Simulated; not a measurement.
# Cl8Rb4Mn2, a composed functional: a self-consistent calculation at fixed positions

Program: an electronic-structure code (development build), plane waves with its own PAW datasets. The cell is a slab in vacuum. It was generated, and needn't be a real material.

## Input

Lengths are in Å, energies in eV and positions fractional. Keys for the starting density, mixing and convergence are left out.

```yaml
crystal:
  lattice:
    - [4.965175, 0.0, 0.0]
    - [2.361015, 8.634063, 0.0]
    - [0.0, 0.0, 25.90057783]
  atoms:
    - { symbol: Cl, position: [0.149128, 0.698021, 0.32817801] }
    - { symbol: Cl, position: [0.091376, 0.914858, 0.50813047] }
    - { symbol: Cl, position: [0.800004, 0.46027, 0.45794744] }
    - { symbol: Cl, position: [0.702434, 0.677369, 0.64040966] }
    - { symbol: Rb, position: [0.322047, 0.349843, 0.36481925] }
    - { symbol: Rb, position: [0.25261, 0.556696, 0.54898751] }
    - { symbol: Rb, position: [0.580212, 0.832783, 0.41153481] }
    - { symbol: Rb, position: [0.518016, 0.04469, 0.60015775] }
    - { symbol: Cl, position: [0.962301, 0.097514, 0.39065801] }
    - { symbol: Cl, position: [0.877698, 0.297197, 0.57621571] }
    - { symbol: Cl, position: [0.437479, 0.19199, 0.4781529] }
    - { symbol: Cl, position: [0.345945, 0.406115, 0.67182199] }
    - { symbol: Mn, position: [0.915432, 0.208638, 0.48571169] }
    - { symbol: Mn, position: [0.85523, 0.394446, 0.6697382] }
kpoints:
  mp_grid: { grid: [4, 2, 1], shift: [0.5, 0.0, 0.0] }
magnetization:
  spin_polarized: false
scf:
  occupations: { method: fermi_dirac, width: 0.0689 }
  lower_state_search: "off"
hamiltonian:
  pseudopotentials: { kind: paw }
  xc: { exchange: { rpbe: 0.73, pbe: 0.27 }, correlation: pbe }
efield:
  axis: 3
  dipole_correction: true
  amplitude: 0.284
basis:
  ecutwfc: 420
```

## Result

- Free energy: -29566.0078 eV per cell, -2111.8577 eV per atom (its zero depends on the PAW datasets)
- Energy extrapolated to zero smearing: -29565.8006 eV per cell
- Valence electrons: 122
- k-points at the start of the run: 4
- Spin: not polarised

Electrons near each atom are the smooth valence density's integral over a sphere (radii in Å: Cl 1.28, Rb 1.40, Mn 1.40). The spheres may overlap, only waves up to 11 Å⁻¹ are summed, and the values aren't ionic charges.

| Atom | Electrons |
|---|---|
| Cl 1 | 6.17 |
| Cl 2 | 6.20 |
| Cl 3 | 6.25 |
| Cl 4 | 6.18 |
| Rb 5 | 7.46 |
| Rb 6 | 7.45 |
| Rb 7 | 7.45 |
| Rb 8 | 7.45 |
| Cl 9 | 6.18 |
| Cl 10 | 6.24 |
| Cl 11 | 6.24 |
| Cl 12 | 6.21 |
| Mn 13 | 14.15 |
| Mn 14 | 13.91 |

Long-wave Fourier components of the smooth valence density, as the integral over the cell of the density times exp(-iG·r), in electrons:

| h k l | d, Å | Re | Im |
|---|---|---|---|
| 0 0 1 | 25.901 | -94.0 | 9.81 |
| 0 0 2 | 12.950 | 34.2 | -7.54 |
| 0 1 0 | 8.634 | -13.4 | -26.7 |
| 0 0 3 | 8.633 | 9.51 | -5.39 |
| 0 1 1 | 8.191 | 12.4 | 8.59 |
| 0 1 -1 | 8.191 | -5.39 | 37.0 |
| 0 1 2 | 7.184 | 8.74 | 0.82 |
| 0 1 -2 | 7.184 | 20.9 | -29.2 |
| 0 0 4 | 6.475 | -12.1 | 15.8 |
| 0 1 3 | 6.105 | -26.5 | 4.33 |
| 0 1 -3 | 6.105 | -14.9 | 11.1 |
| 0 1 4 | 5.180 | 20.6 | -14.6 |
| 0 1 -4 | 5.180 | -6.41 | -0.02 |
| 0 0 5 | 5.180 | -10.7 | -13.4 |

This state isn't known to be the ground state. Spin polarisation was switched off, and a magnetic state may lie much lower.
